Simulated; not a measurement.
# CsClO3, PBE: a self-consistent calculation at fixed positions

Program: an electronic-structure code (development build), plane waves with its own PAW datasets. The cell matches entry 3000228 of the Crystallography Open Database, at 0.981 times its volume per atom.

## Input

Lengths are in Å, energies in eV and positions fractional. Keys for the starting density, mixing and convergence are left out.

```yaml
crystal:
  lattice:
    - [3.191142, 1.842408, 2.733464]
    - [-3.191142, 1.842408, 2.733464]
    - [0.0, -3.684816, 2.733464]
  atoms:
    - { symbol: Cs, position: [0.0, 0.0, 0.0] }
    - { symbol: Cl, position: [0.4652, 0.4652, 0.4652] }
    - { symbol: O, position: [0.5216, 0.1505, 0.5216] }
    - { symbol: O, position: [0.5216, 0.5216, 0.1505] }
    - { symbol: O, position: [0.1505, 0.5216, 0.5216] }
kpoints:
  mp_grid: { grid: [4, 4, 4], shift: [0.5, 0.5, 0.5] }
magnetization:
  spin_polarized: false
scf:
  occupations: { method: fermi_dirac }
  lower_state_search: "off"
hamiltonian:
  pseudopotentials: { kind: paw }
  xc: pbe
basis:
  ecutwfc: 420
```

## Result

- Free energy: -8448.6744 eV per cell, -1689.7349 eV per atom (its zero depends on the PAW datasets)
- Energy extrapolated to zero smearing: -8448.6744 eV per cell
- Valence electrons: 34
- k-points at the start of the run: 10
- Spin: not polarised

Electrons near each atom are the smooth valence density's integral over a sphere (radii in Å: Cs 1.40, Cl 1.28, O 0.95). The spheres may overlap, only waves up to 11 Å⁻¹ are summed, and the values aren't ionic charges.

| Atom | Electrons |
|---|---|
| Cs 1 | 6.70 |
| Cl 2 | 9.25 |
| O 3 | 5.91 |
| O 4 | 5.91 |
| O 5 | 5.91 |

Long-wave Fourier components of the smooth valence density, as its integral over the cell times exp(-iG·r), in electrons:

| h k l | d, Å | Re | Im |
|---|---|---|---|
| 0 1 0 | 4.583 | -6.76 | -3.88 |
| 1 0 0 | 4.583 | -6.76 | -3.88 |
| 0 0 1 | 4.583 | -6.76 | -3.88 |
| 1 0 1 | 3.293 | 6.91 | 8.43 |
| 0 1 1 | 3.293 | 6.91 | 8.43 |
| 1 1 0 | 3.293 | 6.91 | 8.43 |
| 1 -1 0 | 3.191 | 4.99 | 0.00 |
| 0 1 -1 | 3.191 | 4.99 | 0.00 |
| 1 0 -1 | 3.191 | 4.99 | 0.00 |
| 1 1 1 | 2.733 | 4.54 | -13.2 |
| 1 -1 1 | 2.619 | 7.54 | -4.50 |
| 1 -1 -1 | 2.619 | 7.54 | 4.50 |
| 1 1 -1 | 2.619 | 7.54 | -4.50 |
| 0 2 0 | 2.292 | 8.81 | -4.66 |

This state isn't known to be the ground state.
